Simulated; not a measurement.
# H2O4In2, revPBE0: a self-consistent calculation at fixed positions

Program: an electronic-structure code (development build), plane waves with its own PAW datasets. The cell is strained, with displaced atoms. It was generated, and needn't be a real material.

## Input

Lengths are in Å, energies in eV and positions fractional. Keys for the starting density, mixing and convergence are left out.

```yaml
crystal:
  lattice:
    - [5.526615, -0.002387, -0.00503]
    - [-0.002069, 4.642607, -0.018018]
    - [-0.003127, -0.012921, 3.390506]
  atoms:
    - { symbol: H, position: [0.522709, 0.247887, 0.003871] }
    - { symbol: H, position: [0.006269, 0.77564, 0.526957] }
    - { symbol: O, position: [0.624189, 0.031218, 0.979977] }
    - { symbol: O, position: [0.140277, 0.998385, 0.47952] }
    - { symbol: O, position: [0.362869, 0.454139, 0.017916] }
    - { symbol: O, position: [0.870185, 0.522483, 0.487412] }
    - { symbol: In, position: [0.008381, 0.270739, 0.980834] }
    - { symbol: In, position: [0.523875, 0.746741, 0.537072] }
kpoints:
  mp_grid: { grid: [2, 3, 4], shift: [0, 0, 0] }
magnetization:
  spin_polarized: false
scf:
  occupations: { method: fermi_dirac }
hamiltonian:
  pseudopotentials: { kind: paw }
  xc: revpbe0
basis:
  ecutwfc: 420
```

## Result

The hybrid ran on the mesh above. Its free energy and density were then corrected to a 3×4×5 mesh, by adding the change that a revPBE run showed between the two meshes.

- Free energy: -13515.9095 eV per cell, -1689.4887 eV per atom (its zero depends on the PAW datasets)
- Valence electrons: 52
- k-points at the start of the run: 14
- Spin: not polarised

Electrons near each atom are the smooth valence density's integral over a sphere (radii in Å: H 0.66, O 0.95, In 1.40). The spheres may overlap, only waves up to 11 Å⁻¹ are summed, and the values aren't ionic charges.

| Atom | Electrons |
|---|---|
| H 1 | 0.81 |
| H 2 | 0.64 |
| O 3 | 5.78 |
| O 4 | 5.69 |
| O 5 | 5.71 |
| O 6 | 5.72 |
| In 7 | 11.41 |
| In 8 | 11.33 |

Long-wave Fourier components of the smooth valence density, as the integral over the cell of the density times exp(-iG·r), in electrons:

| h k l | d, Å | Re | Im |
|---|---|---|---|
| 1 0 0 | 5.527 | -0.12 | 0.49 |
| 0 1 0 | 4.643 | -1.18 | -1.74 |
| 1 -1 0 | 3.556 | 1.06 | 13.2 |
| 1 1 0 | 3.553 | -3.85 | -13.8 |
| 0 0 1 | 3.390 | 0.17 | 2.01 |
| 1 0 -1 | 2.892 | 2.58 | -0.07 |
| 1 0 1 | 2.888 | 0.26 | -2.82 |
| 2 0 0 | 2.763 | 12.9 | -2.90 |
| 0 1 -1 | 2.748 | 0.08 | -17.8 |
| 0 1 1 | 2.728 | -1.52 | -16.4 |
| 1 1 -1 | 2.462 | -1.96 | 12.8 |
| 1 -1 1 | 2.460 | -4.60 | 9.86 |
| 1 -1 -1 | 2.448 | 0.97 | 11.2 |
| 1 1 1 | 2.444 | 1.15 | 11.1 |

This state isn't known to be the ground state.
